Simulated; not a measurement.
# Cu2SbZnSe4, HSE06: a self-consistent calculation at fixed positions

Program: an electronic-structure code (development build), plane waves with its own PAW datasets. The cell is a known structure type with other elements put in, at an estimated volume. It was generated, and needn't be a real material.

## Input

Lengths are in Å, energies in eV and positions fractional. Keys for the starting density, mixing and convergence are left out.

```yaml
crystal:
  lattice:
    - [0.0, 5.774407, 0.0]
    - [5.774407, 0.0, 0.0]
    - [2.887203, 2.887203, -5.684257]
  atoms:
    - { symbol: Cu, position: [0.25, 0.75, 0.5] }
    - { symbol: Cu, position: [0.75, 0.25, 0.5] }
    - { symbol: Sb, position: [0.5, 0.5, 0.0] }
    - { symbol: Zn, position: [0.0, 0.0, 0.0] }
    - { symbol: Se, position: [0.3794, 0.3794, 0.7526] }
    - { symbol: Se, position: [0.6206, 0.132, 0.2474] }
    - { symbol: Se, position: [0.868, 0.868, 0.7526] }
    - { symbol: Se, position: [0.132, 0.6206, 0.2474] }
kpoints:
  mp_grid: { grid: [2, 2, 2], shift: [0, 0, 0] }
magnetization:
  spin_polarized: false
scf:
  occupations: { method: fermi_dirac }
hamiltonian:
  pseudopotentials: { kind: paw }
  xc: hse06
basis:
  ecutwfc: 420
```

## Result

The hybrid ran on the mesh above. Its free energy and density were then corrected to a 4×4×3 mesh, by adding the change that a PBE run showed between the two meshes.

- Free energy: -44939.8605 eV per cell, -5617.4826 eV per atom (its zero depends on the PAW datasets)
- Valence electrons: 129
- k-points at the start of the run: 4
- Spin: not polarised

Electrons near each atom are the smooth valence density's integral over a sphere (radii in Å: Cu 1.40, Sb 1.40, Zn 1.40, Se 1.40). The spheres may overlap, only waves up to 11 Å⁻¹ are summed, and the values aren't ionic charges.

| Atom | Electrons |
|---|---|
| Cu 1 | 18.45 |
| Cu 2 | 18.45 |
| Sb 3 | 13.31 |
| Zn 4 | 11.15 |
| Se 5 | 15.17 |
| Se 6 | 15.17 |
| Se 7 | 15.17 |
| Se 8 | 15.17 |

Long-wave Fourier components of the smooth valence density, as its integral over the cell times exp(-iG·r), in electrons:

| h k l | d, Å | Re | Im |
|---|---|---|---|
| 0 0 1 | 5.684 | -11.0 | 0.00 |
| 0 1 0 | 5.148 | -3.06 | 0.00 |
| 1 0 0 | 5.148 | -3.06 | 0.00 |
| 0 1 1 | 5.148 | -3.06 | 0.00 |
| 1 0 1 | 5.148 | -3.06 | 0.00 |
| 1 -1 0 | 4.083 | -12.3 | 0.00 |
| 1 1 1 | 4.083 | -12.3 | 0.00 |
| 1 1 0 | 3.316 | 48.8 | 46.3 |
| 1 1 2 | 3.316 | 48.8 | -46.3 |
| 1 -1 1 | 3.316 | 48.8 | 46.3 |
| 1 -1 -1 | 3.316 | 48.8 | -46.3 |
| 0 1 2 | 3.168 | 0.63 | 0.00 |
| 1 0 2 | 3.168 | 0.63 | 0.00 |
| 0 1 -1 | 3.168 | 0.63 | 0.00 |

This state isn't known to be the ground state.
